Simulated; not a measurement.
# CsCrP2S7, a composed functional: a self-consistent calculation at fixed positions

Program: an electronic-structure code (development build), plane waves with its own PAW datasets. The cell is a slab in vacuum. It was generated, and needn't be a real material.

## Input

Lengths are in Å, energies in eV and positions fractional. Keys for the starting density, mixing and convergence are left out.

```yaml
crystal:
  lattice:
    - [9.443038, 0.0, 0.0]
    - [-0.0154, -6.695217, 0.0]
    - [0.0, 0.0, 20.18232099]
  atoms:
    - { symbol: Cs, position: [0.467045, 0.074378, 0.57883932] }
    - { symbol: Cr, position: [0.065882, 0.570557, 0.57254031] }
    - { symbol: P, position: [0.710331, 0.603614, 0.4949351] }
    - { symbol: P, position: [0.209119, 0.456318, 0.44714933] }
    - { symbol: S, position: [0.58428, 0.788623, 0.43258695] }
    - { symbol: S, position: [0.084213, 0.29736, 0.50469748] }
    - { symbol: S, position: [0.730022, 0.350748, 0.44169314] }
    - { symbol: S, position: [0.230222, 0.703765, 0.49574696] }
    - { symbol: S, position: [0.889786, 0.769908, 0.51687701] }
    - { symbol: S, position: [0.384331, 0.30755, 0.42116068] }
    - { symbol: S, position: [0.57503, 0.565985, 0.5741498] }
kpoints:
  mp_grid: { grid: [2, 3, 1], shift: [0.0, 0.0, 0.0] }
magnetization:
  spin_polarized: false
scf:
  occupations: { method: fermi_dirac }
  lower_state_search: "off"
hamiltonian:
  pseudopotentials: { kind: paw }
  xc: { exchange: rpw86, correlation: pbe }
efield:
  axis: 3
  dipole_correction: true
basis:
  ecutwfc: 420
```

## Result

- Free energy: -17077.3817 eV per cell, -1552.4892 eV per atom (its zero depends on the PAW datasets)
- Energy extrapolated to zero smearing: -17077.1427 eV per cell
- Valence electrons: 75
- k-points at the start of the run: 4
- Spin: not polarised

Electrons near each atom are the smooth valence density's integral over a sphere (radii in Å: Cs 1.40, Cr 1.40, P 1.39, S 1.32). The spheres may overlap, only waves up to 11 Å⁻¹ are summed, and the values aren't ionic charges.

| Atom | Electrons |
|---|---|
| Cs 1 | 6.65 |
| Cr 2 | 13.15 |
| P 3 | 5.46 |
| P 4 | 5.53 |
| S 5 | 5.18 |
| S 6 | 5.52 |
| S 7 | 5.29 |
| S 8 | 5.52 |
| S 9 | 5.35 |
| S 10 | 5.31 |
| S 11 | 5.37 |

Long-wave Fourier components of the smooth valence density, as its integral over the cell times exp(-iG·r), in electrons:

| h k l | d, Å | Re | Im |
|---|---|---|---|
| 0 0 1 | 20.182 | -68.6 | 4.22 |
| 0 0 2 | 10.091 | 51.6 | -7.10 |
| 1 0 0 | 9.443 | -0.53 | -4.27 |
| 1 0 1 | 8.553 | 0.81 | 7.63 |
| 1 0 -1 | 8.553 | -2.27 | -0.04 |
| 1 0 2 | 6.895 | 1.00 | -9.63 |
| 1 0 -2 | 6.895 | 6.61 | 4.53 |
| 0 0 3 | 6.727 | -29.6 | 7.86 |
| 0 1 0 | 6.695 | -22.9 | 6.90 |
| 0 1 1 | 6.355 | 17.0 | -8.31 |
| 0 1 -1 | 6.355 | 25.2 | -5.36 |
| 0 1 2 | 5.579 | -9.15 | 9.30 |
| 0 1 -2 | 5.579 | -23.4 | 3.79 |
| 1 0 3 | 5.479 | -3.48 | 10.1 |

This state isn't known to be the ground state.
